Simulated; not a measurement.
# PtK2Cl6, r2SCAN: a self-consistent calculation at fixed positions

Program: an electronic-structure code (development build), plane waves with its own PAW datasets. The cell is disordered. It was generated, and needn't be a real material.

## Input

Lengths are in Å, energies in eV and positions fractional. Keys for the starting density, mixing and convergence are left out.

```yaml
crystal:
  lattice:
    - [6.032533, 0.088891, -0.954928]
    - [-0.90835, 6.688061, -0.413915]
    - [0.606858, -1.552802, 6.884954]
  atoms:
    - { symbol: Pt, position: [0.521456, 0.238775, 0.12322] }
    - { symbol: K, position: [0.225406, 0.075716, 0.633175] }
    - { symbol: K, position: [0.634665, 0.78752, 0.244919] }
    - { symbol: Cl, position: [0.044934, 0.565792, 0.40068] }
    - { symbol: Cl, position: [0.974164, 0.319153, 0.027286] }
    - { symbol: Cl, position: [0.839284, 0.675948, 0.73222] }
    - { symbol: Cl, position: [0.436005, 0.526704, 0.554961] }
    - { symbol: Cl, position: [0.215438, 0.585674, 0.878031] }
    - { symbol: Cl, position: [0.138029, 0.946236, 0.131299] }
kpoints:
  mp_grid: { grid: [3, 3, 3], shift: [0.0, 0.5, 0.5] }
magnetization:
  spin_polarized: false
scf:
  occupations: { method: fermi_dirac, width: 0.0387 }
  lower_state_search: "off"
hamiltonian:
  pseudopotentials: { kind: paw }
  xc: r2scan
basis:
  ecutwfc: 500
```

## Result

- Free energy: -22124.0632 eV per cell, -2458.2292 eV per atom (its zero depends on the PAW datasets)
- Energy extrapolated to zero smearing: -22124.0348 eV per cell
- Valence electrons: 78
- k-points at the start of the run: 14
- Spin: not polarised

Electrons near each atom are the smooth valence density's integral over a sphere (radii in Å: Pt 1.40, K 1.40, Cl 1.28). The spheres may overlap, only waves up to 11 Å⁻¹ are summed, and the values aren't ionic charges.

| Atom | Electrons |
|---|---|
| Pt 1 | 16.51 |
| K 2 | 7.78 |
| K 3 | 7.79 |
| Cl 4 | 6.07 |
| Cl 5 | 6.03 |
| Cl 6 | 6.02 |
| Cl 7 | 6.01 |
| Cl 8 | 6.06 |
| Cl 9 | 6.10 |

Long-wave Fourier components of the smooth valence density, as the integral over the cell of the density times exp(-iG·r), in electrons:

| h k l | d, Å | Re | Im |
|---|---|---|---|
| 0 0 1 | 6.745 | 10.0 | -10.1 |
| 0 1 0 | 6.417 | -6.68 | -3.60 |
| 1 0 0 | 6.037 | -4.89 | -7.98 |
| 0 1 -1 | 5.547 | 11.1 | -7.46 |
| 1 0 -1 | 4.759 | -10.2 | -7.78 |
| 1 -1 0 | 4.727 | 2.12 | -13.3 |
| 1 0 1 | 4.277 | 4.31 | 13.4 |
| 1 -1 1 | 4.145 | -11.2 | 0.84 |
| 1 1 0 | 4.128 | -5.95 | 6.73 |
| 0 1 1 | 4.081 | -2.32 | -16.9 |
| 1 1 -1 | 4.027 | -2.56 | 6.45 |
| 1 -1 -1 | 3.646 | -5.21 | -7.92 |
| 0 1 -2 | 3.437 | 10.1 | 1.89 |
| 0 0 2 | 3.373 | -1.88 | -18.6 |

This state isn't known to be the ground state.
